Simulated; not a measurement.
# O6Au7Ir, r2SCAN: a self-consistent calculation at fixed positions

Program: an electronic-structure code (development build), plane waves with its own PAW datasets. The cell is a known structure type with other elements put in, at an estimated volume. It was generated, and needn't be a real material.

## Input

Lengths are in Å, energies in eV and positions fractional. Keys for the starting density, mixing and convergence are left out.

```yaml
crystal:
  lattice:
    - [0.0, 4.93520539, 4.93520539]
    - [4.93520539, 0.0, 4.93520539]
    - [4.93520539, 4.93520539, 0.0]
  atoms:
    - { symbol: O, position: [0.25, 0.25, 0.25] }
    - { symbol: Au, position: [0.5, 0.0, 0.0] }
    - { symbol: Au, position: [0.5, 0.0, 0.5] }
    - { symbol: Au, position: [0.0, 0.5, 0.5] }
    - { symbol: Au, position: [0.0, 0.5, 0.0] }
    - { symbol: Au, position: [0.5, 0.5, 0.0] }
    - { symbol: Au, position: [0.0, 0.0, 0.5] }
    - { symbol: O, position: [0.75, 0.75, 0.75] }
    - { symbol: Au, position: [0.5, 0.5, 0.5] }
    - { symbol: O, position: [0.125, 0.125, 0.125] }
    - { symbol: O, position: [0.625, 0.125, 0.125] }
    - { symbol: O, position: [0.125, 0.125, 0.625] }
    - { symbol: O, position: [0.125, 0.625, 0.125] }
    - { symbol: Ir, position: [0.0, 0.0, 0.0] }
kpoints:
  mp_grid: { grid: [3, 3, 3], shift: [0.0, 0.0, 0.0] }
magnetization:
  spin_polarized: false
scf:
  occupations: { method: fermi_dirac }
  lower_state_search: "off"
hamiltonian:
  pseudopotentials: { kind: paw }
  xc: r2scan
basis:
  ecutwfc: 500
```

## Result

- Free energy: -107476.9204 eV per cell, -7676.9229 eV per atom (its zero depends on the PAW datasets)
- Energy extrapolated to zero smearing: -107476.7193 eV per cell
- Valence electrons: 186
- k-points at the start of the run: 4
- Spin: not polarised

Electrons near each atom are the smooth valence density's integral over a sphere (radii in Å: O 0.95, Au 1.40, Ir 1.40). The spheres may overlap, only waves up to 11 Å⁻¹ are summed, and the values aren't ionic charges.

| Atom | Electrons |
|---|---|
| O 1 | 5.47 |
| Au 2 | 17.70 |
| Au 3 | 17.70 |
| Au 4 | 17.70 |
| Au 5 | 17.70 |
| Au 6 | 17.70 |
| Au 7 | 17.70 |
| O 8 | 5.42 |
| Au 9 | 17.55 |
| O 10 | 5.58 |
| O 11 | 5.58 |
| O 12 | 5.58 |
| O 13 | 5.58 |
| Ir 14 | 15.60 |

Long-wave Fourier components of the smooth valence density, as its integral over the cell times exp(-iG·r), in electrons:

| h k l | d, Å | Re | Im |
|---|---|---|---|
| 0 0 1 | 5.699 | 5.57 | -7.71 |
| 0 1 0 | 5.699 | 5.57 | -7.71 |
| 1 0 0 | 5.699 | 5.57 | -7.71 |
| 1 1 1 | 5.699 | 5.57 | 7.71 |
| 0 1 1 | 4.935 | -12.7 | 0.00 |
| 1 0 1 | 4.935 | -12.7 | 0.00 |
| 1 1 0 | 4.935 | -12.7 | 0.00 |
| 0 1 -1 | 3.490 | 7.58 | 0.00 |
| 1 0 -1 | 3.490 | 7.58 | 0.00 |
| 1 1 2 | 3.490 | 7.58 | 0.00 |
| 1 -1 0 | 3.490 | 7.58 | 0.00 |
| 1 2 1 | 3.490 | 7.58 | 0.00 |
| 2 1 1 | 3.490 | 7.58 | 0.00 |
| 0 1 2 | 2.976 | -7.96 | -6.14 |

This state isn't known to be the ground state.
